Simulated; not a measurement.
# O4Bi2K2, r2SCAN: a self-consistent calculation at fixed positions

Program: an electronic-structure code (development build), plane waves with its own PAW datasets. The cell matches entry 1528047 of the Crystallography Open Database, at 1.049 times its volume per atom.

## Input

Lengths are in Å, energies in eV and positions fractional. Keys for the starting density, mixing and convergence are left out.

```yaml
crystal:
  lattice:
    - [3.975844, 4.012422, 0.0]
    - [3.975844, -4.012422, 0.0]
    - [3.471736, 0.0, -4.976613]
  atoms:
    - { symbol: O, position: [0.538, 0.906, 0.726] }
    - { symbol: O, position: [0.094, 0.462, 0.774] }
    - { symbol: O, position: [0.462, 0.094, 0.274] }
    - { symbol: O, position: [0.906, 0.538, 0.226] }
    - { symbol: Bi, position: [0.1447, 0.8553, 0.75] }
    - { symbol: Bi, position: [0.8553, 0.1447, 0.25] }
    - { symbol: K, position: [0.6166, 0.3834, 0.75] }
    - { symbol: K, position: [0.3834, 0.6166, 0.25] }
kpoints:
  mp_grid: { grid: [4, 4, 4], shift: [0.5, 0.5, 0.0] }
magnetization:
  spin_polarized: false
scf:
  occupations: { method: gaussian, width: 0.0239 }
  lower_state_search: "off"
hamiltonian:
  pseudopotentials: { kind: paw }
  xc: r2scan
basis:
  ecutwfc: 500
```

## Result

- Free energy: -30181.9269 eV per cell, -3772.7409 eV per atom (its zero depends on the PAW datasets)
- Energy extrapolated to zero smearing: -30181.9269 eV per cell
- Valence electrons: 72
- k-points at the start of the run: 22
- Spin: not polarised

Electrons near each atom are the smooth valence density's integral over a sphere (radii in Å: O 0.95, Bi 1.40, K 1.40). The spheres may overlap, only waves up to 11 Å⁻¹ are summed, and the values aren't ionic charges.

| Atom | Electrons |
|---|---|
| O 1 | 5.60 |
| O 2 | 5.60 |
| O 3 | 5.60 |
| O 4 | 5.60 |
| Bi 5 | 12.69 |
| Bi 6 | 12.69 |
| K 7 | 7.88 |
| K 8 | 7.88 |

Long-wave Fourier components of the smooth valence density, as its integral over the cell times exp(-iG·r), in electrons:

| h k l | d, Å | Re | Im |
|---|---|---|---|
| 0 1 0 | 5.061 | 1.94 | 0.00 |
| 1 0 0 | 5.061 | 1.94 | 0.00 |
| 0 1 1 | 4.759 | -14.7 | 0.00 |
| 1 0 1 | 4.759 | 14.7 | 0.00 |
| 1 -1 0 | 4.012 | -17.7 | 0.00 |
| 1 1 0 | 3.261 | 9.67 | 0.00 |
| 1 -1 1 | 3.124 | 12.6 | 0.00 |
| 1 -1 -1 | 3.124 | -12.6 | 0.00 |
| 1 1 2 | 2.955 | -11.2 | 0.00 |
| 0 1 -1 | 2.953 | 5.90 | 0.00 |
| 1 0 -1 | 2.953 | -5.90 | 0.00 |
| 0 2 1 | 2.817 | -35.0 | 0.00 |
| 2 0 1 | 2.817 | 35.0 | 0.00 |
| 0 1 2 | 2.773 | 1.14 | 0.00 |

This state isn't known to be the ground state.
